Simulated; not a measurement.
# O6PtNa2H6, a composed functional: a self-consistent calculation at fixed positions

Program: an electronic-structure code (development build), plane waves with its own PAW datasets. The cell is strained, with displaced atoms. It was generated, and needn't be a real material.

## Input

Lengths are in Å, energies in eV and positions fractional. Keys for the starting density, mixing and convergence are left out.

```yaml
crystal:
  lattice:
    - [2.725874, 4.961648, 0.005695]
    - [-2.794152, 5.001069, 0.025961]
    - [-0.016527, 0.014904, 4.58107]
  atoms:
    - { symbol: O, position: [0.276871, 0.740604, 0.239473] }
    - { symbol: O, position: [0.974379, 0.280455, 0.269356] }
    - { symbol: O, position: [0.710904, 0.988404, 0.246017] }
    - { symbol: O, position: [0.692301, 0.261631, 0.770522] }
    - { symbol: O, position: [0.026258, 0.71629, 0.750145] }
    - { symbol: O, position: [0.261689, 0.021887, 0.741397] }
    - { symbol: Pt, position: [0.995569, 0.005127, 0.985215] }
    - { symbol: Na, position: [0.357823, 0.306838, 0.007643] }
    - { symbol: Na, position: [0.678875, 0.666887, 0.029678] }
    - { symbol: H, position: [0.329839, 0.819235, 0.392688] }
    - { symbol: H, position: [0.863366, 0.340585, 0.406874] }
    - { symbol: H, position: [0.801689, 0.859085, 0.39049] }
    - { symbol: H, position: [0.656493, 0.196282, 0.587662] }
    - { symbol: H, position: [0.159326, 0.653798, 0.572169] }
    - { symbol: H, position: [0.198554, 0.143361, 0.59007] }
kpoints:
  mp_grid: { grid: [4, 4, 4], shift: [0.5, 0.5, 0.5] }
magnetization:
  spin_polarized: false
scf:
  occupations: { method: fermi_dirac }
  lower_state_search: "off"
hamiltonian:
  pseudopotentials: { kind: paw }
  xc: { exchange: rpw86, correlation: none }
basis:
  ecutwfc: 420
```

## Result

- Free energy: -18923.0749 eV per cell, -1261.5383 eV per atom (its zero depends on the PAW datasets)
- Energy extrapolated to zero smearing: -18923.0749 eV per cell
- Valence electrons: 78
- k-points at the start of the run: 32
- Spin: not polarised

Electrons near each atom are the smooth valence density's integral over a sphere (radii in Å: O 0.95, Pt 1.40, Na 1.40, H 0.66). The spheres may overlap, only waves up to 11 Å⁻¹ are summed, and the values aren't ionic charges.

| Atom | Electrons |
|---|---|
| O 1 | 5.96 |
| O 2 | 6.04 |
| O 3 | 5.94 |
| O 4 | 5.99 |
| O 5 | 5.86 |
| O 6 | 5.99 |
| Pt 7 | 18.05 |
| Na 8 | 8.66 |
| Na 9 | 8.55 |
| H 10 | 1.08 |
| H 11 | 1.53 |
| H 12 | 1.22 |
| H 13 | 1.03 |
| H 14 | 0.91 |
| H 15 | 1.25 |

Long-wave Fourier components of the smooth valence density, as its integral over the cell times exp(-iG·r), in electrons:

| h k l | d, Å | Re | Im |
|---|---|---|---|
| 1 1 0 | 4.981 | 14.0 | 0.99 |
| 0 1 0 | 4.857 | 16.3 | -1.45 |
| 1 0 0 | 4.800 | 12.7 | 0.80 |
| 0 0 1 | 4.581 | 25.8 | -0.73 |
| 1 1 1 | 3.382 | 1.16 | 3.60 |
| 1 1 -1 | 3.361 | 8.12 | -0.82 |
| 0 1 1 | 3.348 | 7.80 | 1.00 |
| 1 0 -1 | 3.319 | -0.35 | 0.04 |
| 0 1 -1 | 3.317 | 2.44 | -2.14 |
| 1 0 1 | 3.308 | 6.03 | 3.33 |
| 1 2 0 | 2.863 | 11.5 | 0.17 |
| 2 1 0 | 2.828 | 11.2 | -3.71 |
| 1 -1 0 | 2.760 | 9.69 | -2.71 |
| 2 2 0 | 2.490 | -5.05 | 0.75 |

This state isn't known to be the ground state.
